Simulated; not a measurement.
# TbHfIn5, r2SCAN: a self-consistent calculation at fixed positions

Program: an electronic-structure code (development build), plane waves with its own PAW datasets. The cell is a known structure type with other elements put in, at an estimated volume. It was generated, and needn't be a real material.

## Input

Lengths are in Å, energies in eV and positions fractional. Keys for the starting density, mixing and convergence are left out.

```yaml
crystal:
  lattice:
    - [4.7114, 0.0, 0.0]
    - [0.0, 4.7114, 0.0]
    - [0.0, 0.0, 7.617105]
  atoms:
    - { symbol: Tb, position: [0.0, 0.0, 0.0] }
    - { symbol: Hf, position: [0.0, 0.0, 0.5] }
    - { symbol: In, position: [0.5, 0.5, 0.0] }
    - { symbol: In, position: [0.0, 0.5, 0.3019] }
    - { symbol: In, position: [0.5, 0.0, 0.3019] }
    - { symbol: In, position: [0.0, 0.5, 0.6981] }
    - { symbol: In, position: [0.5, 0.0, 0.6981] }
kpoints:
  mp_grid: { grid: [4, 4, 3], shift: [0.0, 0.0, 0.5] }
magnetization:
  spin_polarized: false
scf:
  occupations: { method: fermi_dirac }
  lower_state_search: standard
hamiltonian:
  pseudopotentials: { kind: paw }
  xc: r2scan
basis:
  ecutwfc: 500
```

## Result

- Free energy: -53745.0863 eV per cell, -7677.8695 eV per atom (its zero depends on the PAW datasets)
- Energy extrapolated to zero smearing: -53744.9773 eV per cell
- Valence electrons: 110
- k-points at the start of the run: 26 (the crystal's symmetry wasn't imposed)
- Spin: not polarised

Electrons near each atom are the smooth valence density's integral over a sphere (radii in Å: Tb 1.40, Hf 1.40, In 1.40). The spheres may overlap, only waves up to 11 Å⁻¹ are summed, and the values aren't ionic charges.

| Atom | Electrons |
|---|---|
| Tb 1 | 16.81 |
| Hf 2 | 24.21 |
| In 3 | 11.46 |
| In 4 | 11.61 |
| In 5 | 11.61 |
| In 6 | 11.61 |
| In 7 | 11.61 |

Long-wave Fourier components of the smooth valence density, as its integral over the cell times exp(-iG·r), in electrons:

| h k l | d, Å | Re | Im |
|---|---|---|---|
| 0 0 1 | 7.617 | -10.2 | 0.00 |
| 0 1 0 | 4.711 | 26.6 | 0.00 |
| 1 0 0 | 4.711 | 26.6 | 0.00 |
| 0 1 1 | 4.007 | -15.8 | 0.00 |
| 0 1 -1 | 4.007 | -15.8 | 0.00 |
| 1 0 1 | 4.007 | -15.8 | 0.00 |
| 1 0 -1 | 4.007 | -15.8 | 0.00 |
| 0 0 2 | 3.809 | 13.7 | 0.00 |
| 1 1 0 | 3.332 | 6.24 | 0.00 |
| 1 -1 0 | 3.332 | 6.24 | 0.00 |
| 1 1 1 | 3.052 | 11.6 | 0.00 |
| 1 1 -1 | 3.052 | 11.6 | 0.00 |
| 1 -1 1 | 3.052 | 11.6 | 0.00 |
| 1 -1 -1 | 3.052 | 11.6 | 0.00 |

This state isn't known to be the ground state.
